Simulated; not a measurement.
# C2Li2, r2SCAN: a self-consistent calculation at fixed positions

Program: an electronic-structure code (development build), plane waves with its own PAW datasets. The cell matches entry 1521871 of the Crystallography Open Database, at 1.022 times its volume per atom.

## Input

Lengths are in Å, energies in eV and positions fractional. Keys for the starting density, mixing and convergence are left out.

```yaml
crystal:
  lattice:
    - [-1.839456, 2.433401, 2.737223]
    - [3.678912, 0.0, 0.0]
    - [1.839456, 2.433401, -2.737223]
  atoms:
    - { symbol: C, position: [0.1269, 0.0, 0.1269] }
    - { symbol: C, position: [0.8731, 0.0, 0.8731] }
    - { symbol: Li, position: [0.736, 0.236, 0.264] }
    - { symbol: Li, position: [0.264, 0.764, 0.736] }
kpoints:
  mp_grid: { grid: [5, 6, 5], shift: [0.5, 0.5, 0.5] }
magnetization:
  spin_polarized: false
scf:
  occupations: { method: fermi_dirac, width: 0.0438 }
  lower_state_search: "off"
hamiltonian:
  pseudopotentials: { kind: paw }
  xc: r2scan
basis:
  ecutwfc: 500
```

## Result

- Free energy: -913.8899 eV per cell, -228.4725 eV per atom (its zero depends on the PAW datasets)
- Energy extrapolated to zero smearing: -913.8899 eV per cell
- Valence electrons: 14
- k-points at the start of the run: 45
- Spin: not polarised

Electrons near each atom are the smooth valence density's integral over a sphere (radii in Å: C 1.06, Li 1.40). The spheres may overlap, only waves up to 11 Å⁻¹ are summed, and the values aren't ionic charges.

| Atom | Electrons |
|---|---|
| C 1 | 4.29 |
| C 2 | 4.29 |
| Li 3 | 2.87 |
| Li 4 | 2.87 |

Long-wave Fourier components of the smooth valence density, as its integral over the cell times exp(-iG·r), in electrons:

| h k l | d, Å | Re | Im |
|---|---|---|---|
| 1 0 0 | 3.637 | 3.54 | 0.00 |
| 0 0 1 | 3.637 | 3.54 | 0.00 |
| 0 1 0 | 3.054 | 5.30 | 0.00 |
| 1 -1 -1 | 3.054 | 5.30 | 0.00 |
| 1 -1 0 | 2.935 | -0.49 | 0.00 |
| 0 1 1 | 2.935 | -0.49 | 0.00 |
| 1 0 -1 | 2.737 | 0.89 | 0.00 |
| 1 0 1 | 2.433 | 3.23 | 0.00 |
| 1 1 0 | 2.002 | 4.63 | 0.00 |
| 2 -1 -1 | 2.002 | 4.63 | 0.00 |
| 0 1 -1 | 2.002 | 4.63 | 0.00 |
| 1 -1 -2 | 2.002 | 4.63 | 0.00 |
| 0 1 2 | 1.903 | 0.24 | 0.00 |
| 1 1 1 | 1.903 | 0.24 | 0.00 |

This state isn't known to be the ground state.
